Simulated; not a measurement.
# V2Se2O6, PBE +U: a self-consistent calculation at fixed positions

Program: an electronic-structure code (development build), plane waves with its own PAW datasets. The cell is a known structure type with other elements put in, at an estimated volume. It was generated, and needn't be a real material.

## Input

Lengths are in Å, energies in eV and positions fractional. Keys for the starting density, mixing and convergence are left out.

```yaml
crystal:
  lattice:
    - [5.10951566, 0.0, 0.0]
    - [-2.55475783, 4.42497054, 0.0]
    - [-2.55475783, 1.47498652, 5.51619191]
  atoms:
    - { symbol: V, position: [0.0, 0.0, 0.0], spin: 2.0 }
    - { symbol: V, position: [0.5, 0.5, 0.5], spin: -2.0 }
    - { symbol: Se, position: [0.25, 0.75, 0.75] }
    - { symbol: Se, position: [0.75, 0.25, 0.25] }
    - { symbol: O, position: [0.52748, 0.75, 0.75] }
    - { symbol: O, position: [0.25, 0.02748, 0.75] }
    - { symbol: O, position: [0.97252, 0.47252, 0.75] }
    - { symbol: O, position: [0.47252, 0.25, 0.25] }
    - { symbol: O, position: [0.75, 0.97252, 0.25] }
    - { symbol: O, position: [0.02748, 0.52748, 0.25] }
kpoints:
  mp_grid: { grid: [4, 4, 3], shift: [0.5, 0.5, 0.5] }
magnetization:
  spin_polarized: true
scf:
  occupations: { method: fermi_dirac }
  lower_state_search: "off"
hamiltonian:
  pseudopotentials: { kind: paw }
  xc: pbe
  hubbard:
    projectors: all-electron-ortho-atomic
    sites: [{ species: V, l: d, u_eff: 4.23 }]
basis:
  ecutwfc: 420
```

## Result

- Free energy: -20137.3805 eV per cell, -2013.7380 eV per atom (its zero depends on the PAW datasets)
- Energy extrapolated to zero smearing: -20137.3706 eV per cell
- Valence electrons: 94
- k-points at the start of the run: 24
- Spin: collinear
- Total spin moment of the cell: about 0.0 μB

Electrons near each atom are the smooth valence density's integral over a sphere (radii in Å: V 1.40, Se 1.40, O 0.95). The spheres may overlap, only waves up to 11 Å⁻¹ are summed, and the values aren't ionic charges. The spin moments are the program's own, from other spheres that don't overlap.

| Atom | Electrons | Spin moment, μB |
|---|---|---|
| V 1 | 11.77 | 2.61 |
| V 2 | 11.77 | -2.61 |
| Se 3 | 21.07 | 0.00 |
| Se 4 | 21.07 | 0.00 |
| O 5 | 6.26 | 0.00 |
| O 6 | 6.26 | 0.00 |
| O 7 | 6.26 | 0.00 |
| O 8 | 6.26 | 0.00 |
| O 9 | 6.26 | 0.00 |
| O 10 | 6.26 | 0.00 |

Long-wave Fourier components of the smooth valence density, as its integral over the cell times exp(-iG·r), in electrons:

| h k l | d, Å | Re | Im |
|---|---|---|---|
| 0 1 1 | 3.902 | -11.7 | 0.00 |
| 1 0 -1 | 3.902 | -11.7 | 0.00 |
| 1 -1 0 | 3.902 | -11.7 | 0.00 |
| 0 1 -1 | 3.022 | 43.9 | 0.00 |
| 1 0 1 | 3.022 | 43.9 | 0.00 |
| 1 -1 -2 | 3.022 | 43.9 | 0.00 |
| 0 0 2 | 2.758 | -29.4 | 0.00 |
| 1 1 0 | 2.555 | 24.0 | 0.00 |
| 1 -2 -1 | 2.555 | 24.0 | 0.00 |
| 2 -1 -1 | 2.555 | 24.0 | 0.00 |
| 1 1 1 | 2.318 | 16.9 | 0.00 |
| 1 1 -1 | 2.318 | -16.9 | 0.00 |
| 1 -2 0 | 2.318 | 16.9 | 0.00 |
| 1 -2 -2 | 2.318 | -16.9 | 0.00 |

This state isn't known to be the ground state.
